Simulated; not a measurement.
# V4Dy4O8, a composed functional: a self-consistent calculation at fixed positions

Program: an electronic-structure code (development build), plane waves with its own PAW datasets. The cell is a known structure type with other elements put in, then strained and with its atoms displaced. It was generated, and needn't be a real material.

## Input

Lengths are in Å, energies in eV and positions fractional. Keys for the starting density, mixing and convergence are left out.

```yaml
crystal:
  lattice:
    - [6.349484, -0.075941, 0.067411]
    - [-0.075392, 6.093674, 0.019256]
    - [-3.08235, 0.054739, 5.392685]
  atoms:
    - { symbol: V, position: [0.241337, 0.632463, 0.003042] }
    - { symbol: V, position: [0.747938, 0.13554, 0.501375] }
    - { symbol: V, position: [0.75986, 0.375861, 0.996174] }
    - { symbol: V, position: [0.246509, 0.876992, 0.491357] }
    - { symbol: Dy, position: [0.241985, 0.141057, 0.990363] }
    - { symbol: Dy, position: [0.755997, 0.63126, 0.497276] }
    - { symbol: Dy, position: [0.753763, 0.8856, 0.006083] }
    - { symbol: Dy, position: [0.25484, 0.366493, 0.507199] }
    - { symbol: O, position: [0.98803, 0.148903, 0.183407] }
    - { symbol: O, position: [0.006336, 0.651261, 0.314758] }
    - { symbol: O, position: [0.989068, 0.845431, 0.804021] }
    - { symbol: O, position: [0.001016, 0.343747, 0.705199] }
    - { symbol: O, position: [0.443269, 0.106309, 0.744873] }
    - { symbol: O, position: [0.553821, 0.61299, 0.747117] }
    - { symbol: O, position: [0.551291, 0.903554, 0.253738] }
    - { symbol: O, position: [0.442126, 0.406372, 0.233525] }
kpoints:
  mp_grid: { grid: [3, 3, 4], shift: [0.5, 0.5, 0.5] }
magnetization:
  spin_polarized: false
scf:
  occupations: { method: fermi_dirac }
  lower_state_search: standard
hamiltonian:
  pseudopotentials: { kind: paw }
  xc: { exchange: r2scan, correlation: pbe }
basis:
  ecutwfc: 500
```

## Result

- Free energy: -58677.2058 eV per cell, -3667.3254 eV per atom (its zero depends on the PAW datasets)
- Energy extrapolated to zero smearing: -58676.6557 eV per cell
- Valence electrons: 180
- k-points at the start of the run: 18
- Spin: not polarised

Electrons near each atom are the smooth valence density's integral over a sphere (radii in Å: V 1.40, Dy 1.40, O 0.95). The spheres may overlap, only waves up to 11 Å⁻¹ are summed, and the values aren't ionic charges.

| Atom | Electrons |
|---|---|
| V 1 | 12.24 |
| V 2 | 12.22 |
| V 3 | 12.17 |
| V 4 | 12.22 |
| Dy 5 | 18.20 |
| Dy 6 | 18.14 |
| Dy 7 | 18.18 |
| Dy 8 | 18.14 |
| O 9 | 5.81 |
| O 10 | 5.77 |
| O 11 | 5.78 |
| O 12 | 5.81 |
| O 13 | 5.79 |
| O 14 | 5.74 |
| O 15 | 5.75 |
| O 16 | 5.77 |

Long-wave Fourier components of the smooth valence density, as its integral over the cell times exp(-iG·r), in electrons:

| h k l | d, Å | Re | Im |
|---|---|---|---|
| 0 1 0 | 6.092 | 0.77 | -2.12 |
| 1 0 0 | 5.545 | 4.10 | 0.25 |
| 0 0 1 | 5.425 | 0.51 | 0.83 |
| 1 0 -1 | 5.413 | 1.25 | -0.20 |
| 1 -1 0 | 4.138 | 19.3 | 1.10 |
| 1 -1 -1 | 4.096 | -1.53 | 2.46 |
| 0 1 1 | 4.065 | 20.1 | -2.15 |
| 1 1 0 | 4.065 | -19.3 | 1.81 |
| 0 1 -1 | 4.038 | 14.9 | -1.34 |
| 1 1 -1 | 3.999 | -1.02 | 2.70 |
| 1 0 1 | 3.180 | 2.97 | 0.44 |
| 2 0 -1 | 3.173 | 0.57 | -0.80 |
| 1 0 -2 | 3.105 | 4.80 | -1.56 |
| 0 2 0 | 3.046 | -6.03 | -0.49 |

This state isn't known to be the ground state.
